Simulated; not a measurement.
# Te10Zr2, PBE: a self-consistent calculation at fixed positions

Program: an electronic-structure code (development build), plane waves with its own PAW datasets. The cell is a known structure type with other elements put in, at an estimated volume. It was generated, and needn't be a real material.

## Input

Lengths are in Å, energies in eV and positions fractional. Keys for the starting density, mixing and convergence are left out.

```yaml
crystal:
  lattice:
    - [3.962991, 0.0, 0.0]
    - [1.981495, -7.225381, 0.0]
    - [0.0, 0.0, -13.69093]
  atoms:
    - { symbol: Te, position: [0.6635, 0.673, 0.75] }
    - { symbol: Te, position: [0.3365, 0.327, 0.25] }
    - { symbol: Te, position: [0.2099, 0.5802, 0.5647] }
    - { symbol: Te, position: [0.7901, 0.4198, 0.0647] }
    - { symbol: Te, position: [0.7901, 0.4198, 0.4353] }
    - { symbol: Te, position: [0.2099, 0.5802, 0.9353] }
    - { symbol: Zr, position: [0.3143, 0.3714, 0.75] }
    - { symbol: Zr, position: [0.6857, 0.6286, 0.25] }
    - { symbol: Te, position: [0.9299, 0.1402, 0.8506] }
    - { symbol: Te, position: [0.0701, 0.8598, 0.3506] }
    - { symbol: Te, position: [0.0701, 0.8598, 0.1494] }
    - { symbol: Te, position: [0.9299, 0.1402, 0.6494] }
kpoints:
  mp_grid: { grid: [5, 3, 2], shift: [0.5, 0.0, 0.5] }
magnetization:
  spin_polarized: false
scf:
  occupations: { method: cold, width: 0.1522 }
  lower_state_search: "off"
hamiltonian:
  pseudopotentials: { kind: paw }
  xc: pbe
basis:
  ecutwfc: 420
```

## Result

- Free energy: -78173.1782 eV per cell, -6514.4315 eV per atom (its zero depends on the PAW datasets)
- Energy extrapolated to zero smearing: -78173.1782 eV per cell
- Valence electrons: 184
- k-points at the start of the run: 8
- Spin: not polarised

Electrons near each atom are the smooth valence density's integral over a sphere (radii in Å: Te 1.40, Zr 1.40). The spheres may overlap, only waves up to 11 Å⁻¹ are summed, and the values aren't ionic charges.

| Atom | Electrons |
|---|---|
| Te 1 | 14.11 |
| Te 2 | 14.11 |
| Te 3 | 14.06 |
| Te 4 | 14.06 |
| Te 5 | 14.06 |
| Te 6 | 14.06 |
| Zr 7 | 10.06 |
| Zr 8 | 10.06 |
| Te 9 | 14.13 |
| Te 10 | 14.13 |
| Te 11 | 14.13 |
| Te 12 | 14.13 |

Long-wave Fourier components of the smooth valence density, as its integral over the cell times exp(-iG·r), in electrons:

| h k l | d, Å | Re | Im |
|---|---|---|---|
| 0 1 0 | 7.225 | -41.3 | 0.00 |
| 0 0 2 | 6.846 | -27.1 | 0.00 |
| 0 1 1 | 6.390 | 13.8 | 0.00 |
| 0 1 -1 | 6.390 | -13.8 | 0.00 |
| 0 1 2 | 4.969 | -16.3 | 0.00 |
| 0 1 -2 | 4.969 | -16.3 | 0.00 |
| 0 1 3 | 3.858 | -0.16 | 0.00 |
| 0 1 -3 | 3.858 | 0.16 | 0.00 |
| 1 0 0 | 3.822 | 34.1 | 0.00 |
| 1 1 0 | 3.822 | 34.1 | 0.00 |
| 1 0 1 | 3.681 | -3.78 | 0.00 |
| 1 0 -1 | 3.681 | 3.78 | 0.00 |
| 1 1 1 | 3.681 | 3.78 | 0.00 |
| 1 1 -1 | 3.681 | -3.78 | 0.00 |

This state isn't known to be the ground state.
